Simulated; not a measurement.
# Ag2S4Fe2, PBE with spin-orbit coupling: a self-consistent calculation at fixed positions

Program: an electronic-structure code (development build), plane waves with its own PAW datasets. The cell matches entry 1509337 of the Crystallography Open Database, at 1.041 times its volume per atom.

## Input

Lengths are in Å, energies in eV and positions fractional. Keys for the starting density, mixing and convergence are left out.

```yaml
crystal:
  lattice:
    - [0.0, 5.735681, 0.0]
    - [5.735681, 0.0, 0.0]
    - [2.86784, 2.86784, -5.218861]
  atoms:
    - { symbol: Ag, position: [0.0, 0.0, 0.0] }
    - { symbol: Ag, position: [0.75, 0.25, 0.5] }
    - { symbol: S, position: [0.375, 0.415, 0.75] }
    - { symbol: S, position: [0.585, 0.125, 0.25] }
    - { symbol: S, position: [0.875, 0.835, 0.75] }
    - { symbol: S, position: [0.165, 0.625, 0.25] }
    - { symbol: Fe, position: [0.5, 0.5, 0.0] }
    - { symbol: Fe, position: [0.25, 0.75, 0.5] }
kpoints:
  mp_grid: { grid: [4, 4, 4], shift: [0.0, 0.0, 0.0] }
magnetization:
  noncollinear: true
  spin_orbit: true
scf:
  occupations: { method: fermi_dirac }
hamiltonian:
  pseudopotentials: { kind: paw_fr }
  xc: pbe
basis:
  ecutwfc: 420
```

## Result

- Free energy: -27755.9454 eV per cell, -3469.4932 eV per atom (its zero depends on the PAW datasets)
- Energy extrapolated to zero smearing: -27755.7927 eV per cell
- Valence electrons: 94
- k-points at the start of the run: 13
- Spin: spinor wavefunctions, with every site's spin moment under 0.01 μB

Electrons near each atom are the smooth valence density's integral over a sphere (radii in Å: Ag 1.40, S 1.32, Fe 1.40). The spheres may overlap, only waves up to 11 Å⁻¹ are summed, and the values aren't ionic charges.

| Atom | Electrons |
|---|---|
| Ag 1 | 18.00 |
| Ag 2 | 18.00 |
| S 3 | 5.35 |
| S 4 | 5.35 |
| S 5 | 5.35 |
| S 6 | 5.35 |
| Fe 7 | 15.71 |
| Fe 8 | 15.71 |

Long-wave Fourier components of the smooth valence density, as its integral over the cell times exp(-iG·r), in electrons:

| h k l | d, Å | Re | Im |
|---|---|---|---|
| 0 1 0 | 5.027 | 0.66 | -0.66 |
| 0 1 1 | 5.027 | 0.66 | 0.66 |
| 1 0 0 | 5.027 | 0.66 | 0.66 |
| 1 0 1 | 5.027 | 0.66 | -0.66 |
| 1 1 0 | 3.202 | 49.9 | 11.1 |
| 1 1 2 | 3.202 | 49.9 | -11.1 |
| 1 -1 1 | 3.202 | 49.9 | 11.1 |
| 1 -1 -1 | 3.202 | 49.9 | -11.1 |
| 0 1 2 | 2.975 | 2.15 | -2.15 |
| 0 1 -1 | 2.975 | 2.15 | 2.15 |
| 1 0 2 | 2.975 | 2.15 | 2.15 |
| 1 0 -1 | 2.975 | 2.15 | -2.15 |
| 0 2 1 | 2.868 | 37.7 | 0.00 |
| 2 0 1 | 2.868 | 37.7 | 0.00 |

A later search on this cell and these settings reached a state 213 meV per atom lower, so the state above isn't the ground state.
